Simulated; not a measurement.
# MgAlF5, PBE: a self-consistent calculation at fixed positions

Program: an electronic-structure code (development build), plane waves with its own PAW datasets. The cell is strained, with displaced atoms. It was generated, and needn't be a real material.

## Input

Lengths are in Å, energies in eV and positions fractional. Keys for the starting density, mixing and convergence are left out.

```yaml
crystal:
  lattice:
    - [-0.016026, -0.007184, 3.457096]
    - [3.67854, -3.082735, 1.718318]
    - [3.645346, 3.024311, -1.751194]
  atoms:
    - { symbol: Mg, position: [0.985307, 0.995008, 0.988476] }
    - { symbol: Al, position: [0.034796, 0.503202, 0.488089] }
    - { symbol: F, position: [0.968761, 0.726961, 0.740474] }
    - { symbol: F, position: [0.982935, 0.277906, 0.245692] }
    - { symbol: F, position: [0.489568, 0.503986, 0.505727] }
    - { symbol: F, position: [0.706994, 0.795131, 0.217278] }
    - { symbol: F, position: [0.275891, 0.230937, 0.779037] }
kpoints:
  mp_grid: { grid: [6, 4, 4], shift: [0.5, 0.5, 0.0] }
magnetization:
  spin_polarized: false
scf:
  occupations: { method: fermi_dirac, width: 0.0262 }
  lower_state_search: "off"
hamiltonian:
  pseudopotentials: { kind: paw }
  xc: pbe
basis:
  ecutwfc: 420
```

## Result

- Free energy: -6512.5724 eV per cell, -930.3675 eV per atom (its zero depends on the PAW datasets)
- Energy extrapolated to zero smearing: -6512.5724 eV per cell
- Valence electrons: 48
- k-points at the start of the run: 48
- Spin: not polarised

Electrons near each atom are the smooth valence density's integral over a sphere (radii in Å: Mg 1.40, Al 1.40, F 0.96). The spheres may overlap, only waves up to 11 Å⁻¹ are summed, and the values aren't ionic charges.

| Atom | Electrons |
|---|---|
| Mg 1 | 9.37 |
| Al 2 | 6.66 |
| F 3 | 6.82 |
| F 4 | 6.82 |
| F 5 | 6.91 |
| F 6 | 6.82 |
| F 7 | 6.82 |

Long-wave Fourier components of the smooth valence density, as its integral over the cell times exp(-iG·r), in electrons:

| h k l | d, Å | Re | Im |
|---|---|---|---|
| 0 1 0 | 4.724 | 0.97 | 0.25 |
| 0 0 1 | 4.650 | 2.74 | 0.77 |
| 0 1 1 | 3.662 | 14.3 | -0.71 |
| 1 0 -1 | 3.137 | 1.32 | 0.47 |
| 1 1 0 | 3.115 | -1.31 | 1.29 |
| 0 1 -1 | 3.050 | 13.9 | 0.03 |
| 1 1 -1 | 3.013 | 10.8 | 0.86 |
| 1 0 0 | 3.002 | 10.5 | 1.70 |
| 0 2 0 | 2.362 | -6.36 | 1.86 |
| 1 -1 -1 | 2.340 | -9.55 | -2.14 |
| 1 0 -2 | 2.327 | -9.15 | -1.70 |
| 1 2 0 | 2.326 | -8.75 | -0.01 |
| 0 0 2 | 2.325 | -6.91 | -0.40 |
| 1 1 1 | 2.304 | -9.21 | -0.42 |

This state isn't known to be the ground state.
